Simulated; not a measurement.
# Li, PBEsol: a self-consistent calculation at fixed positions

Program: an electronic-structure code (development build), plane waves with its own PAW datasets. The system is an isolated atom, molecule or cluster in a periodic box.

## Input

Lengths are in Å, energies in eV and positions fractional. Keys for the starting density, mixing and convergence are left out.

```yaml
crystal:
  lattice:
    - [11.243596, 0.0, 0.0]
    - [0.0, 11.408214, 0.0]
    - [0.0, 0.0, 9.767083]
  atoms:
    - { symbol: Li, position: [0.582909, 0.586366, 0.929389] }
kpoints:
  mp_grid: { grid: [1, 1, 1], shift: [0.0, 0.0, 0.0] }
magnetization:
  spin_polarized: false
scf:
  occupations: { method: fermi_dirac }
  lower_state_search: "off"
hamiltonian:
  pseudopotentials: { kind: paw }
  xc: pbesol
basis:
  ecutwfc: 420
```

## Result

- Free energy: -201.1874 eV per cell, -201.1874 eV per atom (its zero depends on the PAW datasets)
- Energy extrapolated to zero smearing: -201.1181 eV per cell
- Valence electrons: 3
- k-points at the start of the run: 1
- Spin: not polarised

Electrons near each atom are the smooth valence density's integral over a sphere (radii in Å: Li 1.40). The spheres may overlap, only waves up to 11 Å⁻¹ are summed, and the values aren't ionic charges.

| Atom | Electrons |
|---|---|
| Li 1 | 2.19 |

Long-wave Fourier components of the smooth valence density, as its integral over the cell times exp(-iG·r), in electrons:

| h k l | d, Å | Re | Im |
|---|---|---|---|
| 0 1 0 | 11.408 | -2.35 | 1.42 |
| 1 0 0 | 11.244 | -2.38 | 1.36 |
| 0 0 1 | 9.767 | 2.41 | 1.14 |
| 1 1 0 | 8.008 | 1.24 | -2.23 |
| 1 -1 0 | 8.008 | 2.55 | 0.06 |
| 0 1 1 | 7.419 | -2.48 | 0.25 |
| 0 1 -1 | 7.419 | -1.38 | 2.08 |
| 1 0 1 | 7.373 | -2.48 | 0.19 |
| 1 0 -1 | 7.373 | -1.42 | 2.04 |
| 1 1 1 | 6.193 | 1.92 | -1.37 |
| 1 1 -1 | 6.193 | 0.15 | -2.35 |
| 1 -1 1 | 6.193 | 2.10 | 1.06 |
| 1 -1 -1 | 6.193 | 2.15 | -0.96 |
| 0 2 0 | 5.704 | 1.07 | -2.03 |

This state isn't known to be the ground state.
